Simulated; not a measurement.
# YF2, PBE: a self-consistent calculation at fixed positions

Program: an electronic-structure code (development build), plane waves with its own PAW datasets. The cell is a known structure type with other elements put in, at an estimated volume. It was generated, and needn't be a real material.

## Input

Lengths are in Å, energies in eV and positions fractional. Keys for the starting density, mixing and convergence are left out.

```yaml
crystal:
  lattice:
    - [3.211559, 0.0, 0.0]
    - [-1.60578, 2.781292, 0.0]
    - [0.0, 0.0, 5.56449]
  atoms:
    - { symbol: "Y", position: [0.0, 0.0, 0.0] }
    - { symbol: F, position: [0.3333, 0.6667, 0.25] }
    - { symbol: F, position: [0.6667, 0.3333, 0.75] }
kpoints:
  mp_grid: { grid: [6, 6, 3], shift: [0.0, 0.0, 0.5] }
magnetization:
  spin_polarized: false
scf:
  occupations: { method: fermi_dirac, width: 0.0164 }
  lower_state_search: "off"
hamiltonian:
  pseudopotentials: { kind: paw }
  xc: pbe
basis:
  ecutwfc: 420
```

## Result

- Free energy: -5469.0801 eV per cell, -1823.0267 eV per atom (its zero depends on the PAW datasets)
- Energy extrapolated to zero smearing: -5469.0769 eV per cell
- Valence electrons: 25
- k-points at the start of the run: 34
- Spin: not polarised

Electrons near each atom are the smooth valence density's integral over a sphere (radii in Å: Y 1.40, F 0.96). The spheres may overlap, only waves up to 11 Å⁻¹ are summed, and the values aren't ionic charges.

| Atom | Electrons |
|---|---|
| Y 1 | 9.13 |
| F 2 | 6.72 |
| F 3 | 6.72 |

Long-wave Fourier components of the smooth valence density, as its integral over the cell times exp(-iG·r), in electrons:

| h k l | d, Å | Re | Im |
|---|---|---|---|
| 0 0 1 | 5.564 | 8.42 | 0.00 |
| 0 0 2 | 2.782 | -5.45 | 0.00 |
| 1 -1 0 | 2.781 | -0.48 | 0.00 |
| 0 1 0 | 2.781 | -0.47 | 0.00 |
| 1 0 0 | 2.781 | -0.47 | 0.00 |
| 1 -1 1 | 2.488 | 12.6 | 0.00 |
| 1 -1 -1 | 2.488 | -4.26 | 0.00 |
| 0 1 1 | 2.488 | 12.6 | 0.00 |
| 0 1 -1 | 2.488 | -4.27 | 0.00 |
| 1 0 1 | 2.488 | -4.27 | 0.00 |
| 1 0 -1 | 2.488 | 12.6 | 0.00 |
| 1 -1 2 | 1.967 | 6.74 | 0.00 |
| 1 -1 -2 | 1.967 | 6.66 | 0.00 |
| 0 1 2 | 1.967 | 6.74 | 0.00 |

This state isn't known to be the ground state.
